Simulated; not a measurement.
# CuCoSb2O7, LDA: a self-consistent calculation at fixed positions

Program: an electronic-structure code (development build), plane waves with its own PAW datasets. The cell is a known structure type with other elements put in, at an estimated volume, with no exact symmetry. It was generated, and needn't be a real material.

## Input

Lengths are in Å, energies in eV and positions fractional. Keys for the starting density, mixing and convergence are left out.

```yaml
crystal:
  lattice:
    - [1.838108, -4.466701, 0.0]
    - [2.808009, 2.233657, 4.441474]
    - [-2.783319, -2.233044, 4.441474]
  atoms:
    - { symbol: Cu, position: [0.7229, 0.9193, 0.5309] }
    - { symbol: Co, position: [0.7262, 0.2909, 0.905] }
    - { symbol: Sb, position: [0.312, 0.403, 0.425] }
    - { symbol: Sb, position: [0.134, 0.809, 0.019] }
    - { symbol: O, position: [0.005, 0.249, 0.598] }
    - { symbol: O, position: [0.481, 0.265, 0.261] }
    - { symbol: O, position: [0.507, 0.54, 0.583] }
    - { symbol: O, position: [0.222, 0.533, 0.15] }
    - { symbol: O, position: [0.447, 0.995, 0.846] }
    - { symbol: O, position: [0.963, 0.659, 0.87] }
    - { symbol: O, position: [0.94, 0.973, 0.145] }
kpoints:
  mp_grid: { grid: [4, 4, 4], shift: [0.0, 0.5, 0.5] }
magnetization:
  spin_polarized: false
scf:
  occupations: { method: fermi_dirac }
  lower_state_search: "off"
hamiltonian:
  pseudopotentials: { kind: paw }
  xc: lda
basis:
  ecutwfc: 420
```

## Result

- Free energy: -28153.1001 eV per cell, -2559.3727 eV per atom (its zero depends on the PAW datasets)
- Energy extrapolated to zero smearing: -28152.9097 eV per cell
- Valence electrons: 108
- k-points at the start of the run: 32
- Spin: not polarised

Electrons near each atom are the smooth valence density's integral over a sphere (radii in Å: Cu 1.40, Co 1.39, Sb 1.40, O 0.95). The spheres may overlap, only waves up to 11 Å⁻¹ are summed, and the values aren't ionic charges.

| Atom | Electrons |
|---|---|
| Cu 1 | 18.06 |
| Co 2 | 16.07 |
| Sb 3 | 17.16 |
| Sb 4 | 16.85 |
| O 5 | 5.95 |
| O 6 | 6.04 |
| O 7 | 5.90 |
| O 8 | 6.05 |
| O 9 | 5.85 |
| O 10 | 6.02 |
| O 11 | 5.91 |

Long-wave Fourier components of the smooth valence density, as its integral over the cell times exp(-iG·r), in electrons:

| h k l | d, Å | Re | Im |
|---|---|---|---|
| 0 1 0 | 5.441 | 2.31 | -4.76 |
| 0 0 1 | 5.428 | 0.82 | 5.08 |
| 1 0 0 | 4.637 | -0.99 | 7.52 |
| 0 1 1 | 4.441 | 0.42 | 9.15 |
| 1 -1 0 | 3.991 | -0.51 | 6.56 |
| 1 0 1 | 3.990 | -2.55 | -5.29 |
| 0 1 -1 | 3.435 | -0.08 | -0.79 |
| 1 -1 1 | 3.226 | -29.3 | -50.0 |
| 1 1 1 | 3.210 | 39.7 | -8.87 |
| 1 -1 -1 | 3.205 | -33.8 | -21.2 |
| 1 1 0 | 3.198 | 10.5 | 29.8 |
| 1 0 -1 | 3.193 | 31.4 | -4.96 |
| 0 2 1 | 2.722 | -15.0 | -14.6 |
| 0 2 0 | 2.721 | -0.51 | 25.5 |

This state isn't known to be the ground state.
